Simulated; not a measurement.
# Cl6Ag2V2, r2SCAN: a self-consistent calculation at fixed positions

Program: an electronic-structure code (development build), plane waves with its own PAW datasets. The cell is a known structure type with other elements put in, then strained and with its atoms displaced. It was generated, and needn't be a real material.

## Input

Lengths are in Å, energies in eV and positions fractional. Keys for the starting density, mixing and convergence are left out.

```yaml
crystal:
  lattice:
    - [3.423776, 5.76992, 0.063799]
    - [-3.282064, 5.688103, -0.080729]
    - [0.120437, -0.008145, 5.660065]
  atoms:
    - { symbol: Cl, position: [0.170419, 0.157608, 0.250556] }
    - { symbol: Cl, position: [0.849628, 0.320008, 0.739351] }
    - { symbol: Cl, position: [0.688177, 0.149905, 0.254697] }
    - { symbol: Cl, position: [0.846576, 0.83785, 0.754544] }
    - { symbol: Cl, position: [0.157445, 0.686405, 0.245222] }
    - { symbol: Cl, position: [0.312504, 0.839102, 0.753883] }
    - { symbol: Ag, position: [0.328175, 0.329228, 0.751552] }
    - { symbol: Ag, position: [0.674472, 0.673559, 0.259085] }
    - { symbol: V, position: [0.992205, 0.996209, 0.994318] }
    - { symbol: V, position: [0.00434, 0.995999, 0.499857] }
kpoints:
  mp_grid: { grid: [3, 3, 3], shift: [0.0, 0.0, 0.5] }
magnetization:
  spin_polarized: false
scf:
  occupations: { method: fermi_dirac }
  lower_state_search: "off"
hamiltonian:
  pseudopotentials: { kind: paw }
  xc: r2scan
basis:
  ecutwfc: 500
```

## Result

- Free energy: -27550.0786 eV per cell, -2755.0079 eV per atom (its zero depends on the PAW datasets)
- Energy extrapolated to zero smearing: -27549.8223 eV per cell
- Valence electrons: 106
- k-points at the start of the run: 14
- Spin: not polarised

Electrons near each atom are the smooth valence density's integral over a sphere (radii in Å: Cl 1.28, Ag 1.40, V 1.40). The spheres may overlap, only waves up to 11 Å⁻¹ are summed, and the values aren't ionic charges.

| Atom | Electrons |
|---|---|
| Cl 1 | 6.29 |
| Cl 2 | 6.33 |
| Cl 3 | 6.33 |
| Cl 4 | 6.37 |
| Cl 5 | 6.36 |
| Cl 6 | 6.33 |
| Ag 7 | 17.73 |
| Ag 8 | 17.73 |
| V 9 | 12.65 |
| V 10 | 12.65 |

Long-wave Fourier components of the smooth valence density, as its integral over the cell times exp(-iG·r), in electrons:

| h k l | d, Å | Re | Im |
|---|---|---|---|
| 1 0 0 | 5.846 | 15.2 | -0.11 |
| 1 1 0 | 5.728 | 10.9 | 1.23 |
| 0 1 0 | 5.722 | 14.7 | 1.08 |
| 0 0 1 | 5.656 | -0.90 | 0.40 |
| 1 0 1 | 4.139 | 19.7 | 0.09 |
| 0 1 -1 | 4.102 | -18.7 | 0.35 |
| 1 1 -1 | 4.032 | 17.4 | 0.86 |
| 1 1 1 | 4.017 | -16.9 | 2.91 |
| 1 0 -1 | 3.995 | -19.0 | -1.31 |
| 0 1 1 | 3.947 | 19.4 | -0.57 |
| 2 1 0 | 3.353 | 37.0 | 0.16 |
| 1 -1 0 | 3.350 | 37.3 | -0.47 |
| 1 2 0 | 3.283 | 36.6 | 1.61 |
| 1 -1 1 | 2.938 | -0.48 | 0.81 |

This state isn't known to be the ground state.
